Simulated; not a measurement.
# IB6, r2SCAN with spin-orbit coupling: a self-consistent calculation at fixed positions

Program: an electronic-structure code (development build), plane waves with its own PAW datasets. The cell is a known structure type with other elements put in, then strained and with its atoms displaced. It was generated, and needn't be a real material.

## Input

Lengths are in Å, energies in eV and positions fractional. Keys for the starting density, mixing and convergence are left out.

```yaml
crystal:
  lattice:
    - [4.306561, -0.008391, 0.064312]
    - [-0.008391, 4.360767, 0.089221]
    - [0.064312, 0.089221, 4.318567]
  atoms:
    - { symbol: I, position: [0.000137, 0.009106, 0.007776] }
    - { symbol: B, position: [0.208477, 0.499263, 0.505596] }
    - { symbol: B, position: [0.494238, 0.177889, 0.507011] }
    - { symbol: B, position: [0.800849, 0.497303, 0.500561] }
    - { symbol: B, position: [0.505277, 0.799648, 0.507605] }
    - { symbol: B, position: [0.501254, 0.4997, 0.199421] }
    - { symbol: B, position: [0.49554, 0.500113, 0.796182] }
kpoints:
  mp_grid: { grid: [4, 4, 4], shift: [0.0, 0.0, 0.0] }
magnetization:
  noncollinear: true
  spin_orbit: true
scf:
  occupations: { method: cold, width: 0.0128 }
hamiltonian:
  pseudopotentials: { kind: paw_fr }
  xc: r2scan
basis:
  ecutwfc: 500
```

## Result

- Free energy: -8450.6394 eV per cell, -1207.2342 eV per atom (its zero depends on the PAW datasets)
- Energy extrapolated to zero smearing: -8450.6394 eV per cell
- Valence electrons: 35
- k-points at the start of the run: 36
- Spin: spinor wavefunctions, with every site's spin moment under 0.01 μB

Electrons near each atom are the smooth valence density's integral over a sphere (radii in Å: I 1.40, B 1.15). The spheres may overlap, only waves up to 11 Å⁻¹ are summed, and the values aren't ionic charges.

| Atom | Electrons |
|---|---|
| I 1 | 14.93 |
| B 2 | 3.24 |
| B 3 | 3.12 |
| B 4 | 3.15 |
| B 5 | 3.29 |
| B 6 | 3.13 |
| B 7 | 3.26 |

Long-wave Fourier components of the smooth valence density, as its integral over the cell times exp(-iG·r), in electrons:

| h k l | d, Å | Re | Im |
|---|---|---|---|
| 0 1 0 | 4.358 | 6.11 | -0.65 |
| 0 0 1 | 4.314 | 5.86 | -0.33 |
| 1 0 0 | 4.305 | 5.83 | -0.10 |
| 0 1 1 | 3.131 | 11.3 | -1.21 |
| 1 0 1 | 3.094 | 11.5 | -0.63 |
| 1 -1 0 | 3.070 | 11.3 | 0.75 |
| 1 1 0 | 3.055 | 11.1 | -0.64 |
| 0 1 -1 | 3.005 | 11.0 | -0.12 |
| 1 0 -1 | 3.003 | 11.1 | 0.66 |
| 1 1 1 | 2.555 | 10.6 | -0.88 |
| 1 -1 -1 | 2.510 | 10.4 | 0.80 |
| 1 -1 1 | 2.492 | 10.2 | -0.06 |
| 1 1 -1 | 2.437 | 10.1 | 0.00 |
| 0 2 0 | 2.179 | 9.19 | -0.93 |

This state isn't known to be the ground state.
